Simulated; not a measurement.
# RhLiO2, PBE: a self-consistent calculation at fixed positions

Program: an electronic-structure code (development build), plane waves with its own PAW datasets. The cell is strained, with displaced atoms. It was generated, and needn't be a real material.

## Input

Lengths are in Å, energies in eV and positions fractional. Keys for the starting density, mixing and convergence are left out.

```yaml
crystal:
  lattice:
    - [2.994512, 0.051236, -0.041215]
    - [-1.452884, 2.545626, 0.081752]
    - [-1.547518, 0.942902, 4.621925]
  atoms:
    - { symbol: Rh, position: [0.071048, 0.052393, 0.022902] }
    - { symbol: Li, position: [0.538001, 0.497967, 0.523403] }
    - { symbol: O, position: [0.262011, 0.784919, 0.717755] }
    - { symbol: O, position: [0.678671, 0.222055, 0.275906] }
kpoints:
  mp_grid: { grid: [7, 7, 4], shift: [0.5, 0.0, 0.0] }
magnetization:
  spin_polarized: false
scf:
  occupations: { method: fermi_dirac }
  lower_state_search: "off"
hamiltonian:
  pseudopotentials: { kind: paw }
  xc: pbe
basis:
  ecutwfc: 420
```

## Result

- Free energy: -7740.8704 eV per cell, -1935.2176 eV per atom (its zero depends on the PAW datasets)
- Energy extrapolated to zero smearing: -7740.8600 eV per cell
- Valence electrons: 32
- k-points at the start of the run: 99
- Spin: not polarised

Electrons near each atom are the smooth valence density's integral over a sphere (radii in Å: Rh 1.40, Li 1.40, O 0.95). The spheres may overlap, only waves up to 11 Å⁻¹ are summed, and the values aren't ionic charges.

| Atom | Electrons |
|---|---|
| Rh 1 | 16.64 |
| Li 2 | 4.28 |
| O 3 | 5.63 |
| O 4 | 5.74 |

Long-wave Fourier components of the smooth valence density, as the integral over the cell of the density times exp(-iG·r), in electrons:

| h k l | d, Å | Re | Im |
|---|---|---|---|
| 0 0 1 | 4.576 | 9.20 | -1.60 |
| 1 0 0 | 2.579 | 4.63 | -3.93 |
| 1 -1 -1 | 2.526 | 9.18 | 0.81 |
| 0 1 0 | 2.502 | 8.29 | -2.91 |
| 1 0 -1 | 2.453 | 3.31 | -3.94 |
| 0 1 1 | 2.445 | 1.87 | -4.22 |
| 1 -1 0 | 2.350 | 2.79 | -2.92 |
| 0 0 2 | 2.288 | 2.80 | -3.10 |
| 1 -1 -2 | 2.095 | 14.2 | 2.24 |
| 1 0 1 | 2.085 | 13.5 | -3.28 |
| 0 1 -1 | 2.009 | 13.6 | -1.24 |
| 0 1 2 | 1.923 | 4.75 | -3.25 |
| 1 0 -2 | 1.898 | 7.97 | -0.56 |
| 1 -1 1 | 1.823 | 4.93 | -0.79 |

This state isn't known to be the ground state.
